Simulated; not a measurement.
# Br2, r2SCAN: a self-consistent calculation at fixed positions

Program: an electronic-structure code (development build), plane waves with its own PAW datasets. The system is an isolated atom, molecule or cluster in a periodic box.

## Input

Lengths are in Å, energies in eV and positions fractional. Keys for the starting density, mixing and convergence are left out.

```yaml
crystal:
  lattice:
    - [12.284407, 0.0, 0.0]
    - [0.0, 11.208713, 0.0]
    - [0.0, 0.0, 12.110127]
  atoms:
    - { symbol: Br, position: [0.642045, 0.515514, 0.237152] }
    - { symbol: Br, position: [0.548222, 0.325861, 0.053209] }
kpoints:
  mp_grid: { grid: [1, 1, 1], shift: [0.0, 0.0, 0.0] }
magnetization:
  spin_polarized: false
scf:
  occupations: { method: gaussian, width: 0.0579 }
  lower_state_search: "off"
hamiltonian:
  pseudopotentials: { kind: paw }
  xc: r2scan
basis:
  ecutwfc: 500
```

## Result

- Free energy: -5583.1646 eV per cell, -2791.5823 eV per atom (its zero depends on the PAW datasets)
- Energy extrapolated to zero smearing: -5583.1587 eV per cell
- Valence electrons: 14
- k-points at the start of the run: 1
- Spin: not polarised

Electrons near each atom are the smooth valence density's integral over a sphere (radii in Å: Br 1.40). The spheres may overlap, only waves up to 11 Å⁻¹ are summed, and the values aren't ionic charges.

| Atom | Electrons |
|---|---|
| Br 1 | 5.70 |
| Br 2 | 5.70 |

Long-wave Fourier components of the smooth valence density, as its integral over the cell times exp(-iG·r), in electrons:

| h k l | d, Å | Re | Im |
|---|---|---|---|
| 1 0 0 | 12.284 | -10.5 | 7.12 |
| 0 0 1 | 12.110 | 6.80 | -8.79 |
| 0 1 0 | 11.209 | -9.55 | -5.19 |
| 1 0 1 | 8.624 | -0.49 | 8.10 |
| 1 0 -1 | 8.624 | -11.4 | -3.69 |
| 1 1 0 | 8.280 | 7.83 | -0.78 |
| 1 -1 0 | 8.280 | 5.38 | -10.5 |
| 0 1 1 | 8.226 | -4.50 | 1.98 |
| 0 1 -1 | 8.226 | -1.96 | -12.1 |
| 1 1 1 | 6.835 | 0.70 | -1.12 |
| 1 1 -1 | 6.835 | 7.58 | 8.01 |
| 1 -1 1 | 6.835 | -4.72 | -10.1 |
| 1 -1 -1 | 6.835 | 7.38 | -1.37 |
| 2 0 0 | 6.142 | 3.40 | -8.61 |

This state isn't known to be the ground state.
